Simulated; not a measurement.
# O8Tl6Bi2, a composed functional: a self-consistent calculation at fixed positions

Program: an electronic-structure code (development build), plane waves with its own PAW datasets. The cell is a known structure type with other elements put in, at an estimated volume. It was generated, and needn't be a real material.

## Input

Lengths are in Å, energies in eV and positions fractional. Keys for the starting density, mixing and convergence are left out.

```yaml
crystal:
  lattice:
    - [6.144658, 0.0, 0.0]
    - [-1.674366, 6.051922, 0.0]
    - [-0.821004, -1.762785, 7.019354]
  atoms:
    - { symbol: O, position: [0.0162, 0.1015, 0.2333] }
    - { symbol: O, position: [0.9838, 0.8985, 0.7667] }
    - { symbol: Tl, position: [0.1629, 0.768, 0.1675] }
    - { symbol: Tl, position: [0.8371, 0.232, 0.8325] }
    - { symbol: O, position: [0.1826, 0.5563, 0.4253] }
    - { symbol: O, position: [0.8174, 0.4437, 0.5747] }
    - { symbol: O, position: [0.7628, 0.4766, 0.147] }
    - { symbol: O, position: [0.2372, 0.5234, 0.853] }
    - { symbol: Bi, position: [0.83999, 0.29928, 0.31531] }
    - { symbol: Bi, position: [0.16001, 0.70072, 0.68469] }
    - { symbol: Tl, position: [0.3489, 0.2271, 0.5393] }
    - { symbol: Tl, position: [0.6511, 0.7729, 0.4607] }
    - { symbol: O, position: [0.5508, 0.0606, 0.2698] }
    - { symbol: O, position: [0.4492, 0.9394, 0.7302] }
    - { symbol: Tl, position: [0.3304, 0.226, 0.0241] }
    - { symbol: Tl, position: [0.6696, 0.774, 0.9759] }
kpoints:
  mp_grid: { grid: [3, 3, 3], shift: [0.5, 0.5, 0.5] }
magnetization:
  spin_polarized: false
scf:
  occupations: { method: gaussian, width: 0.2432 }
  lower_state_search: "off"
hamiltonian:
  pseudopotentials: { kind: paw }
  xc: { exchange: r2scan, correlation: pbe }
basis:
  ecutwfc: 500
```

## Result

- Free energy: -98096.3074 eV per cell, -6131.0192 eV per atom (its zero depends on the PAW datasets)
- Energy extrapolated to zero smearing: -98096.3070 eV per cell
- Valence electrons: 156
- k-points at the start of the run: 14
- Spin: not polarised

Electrons near each atom are the smooth valence density's integral over a sphere (radii in Å: O 0.95, Tl 1.40, Bi 1.40). The spheres may overlap, only waves up to 11 Å⁻¹ are summed, and the values aren't ionic charges.

| Atom | Electrons |
|---|---|
| O 1 | 5.75 |
| O 2 | 5.75 |
| Tl 3 | 11.27 |
| Tl 4 | 11.27 |
| O 5 | 5.78 |
| O 6 | 5.78 |
| O 7 | 5.75 |
| O 8 | 5.75 |
| Bi 9 | 13.73 |
| Bi 10 | 13.73 |
| Tl 11 | 11.22 |
| Tl 12 | 11.22 |
| O 13 | 5.75 |
| O 14 | 5.75 |
| Tl 15 | 11.24 |
| Tl 16 | 11.24 |

Long-wave Fourier components of the smooth valence density, as its integral over the cell times exp(-iG·r), in electrons:

| h k l | d, Å | Re | Im |
|---|---|---|---|
| 0 0 1 | 7.019 | -2.05 | 0.00 |
| 0 1 0 | 5.870 | -0.83 | 0.00 |
| 1 0 0 | 5.829 | 7.32 | 0.00 |
| 0 1 -1 | 5.164 | 17.2 | 0.00 |
| 1 -1 0 | 4.935 | -18.9 | 0.00 |
| 1 0 -1 | 4.934 | -9.45 | 0.00 |
| 1 -1 1 | 4.146 | 6.03 | 0.00 |
| 1 0 1 | 4.139 | 10.7 | 0.00 |
| 0 1 1 | 4.044 | -4.20 | 0.00 |
| 1 -1 -1 | 3.937 | 13.0 | 0.00 |
| 1 1 -1 | 3.635 | 16.2 | 0.00 |
| 1 1 0 | 3.631 | -3.78 | 0.00 |
| 0 0 2 | 3.510 | -7.12 | 0.00 |
| 0 1 -2 | 3.399 | -21.5 | 0.00 |

This state isn't known to be the ground state.
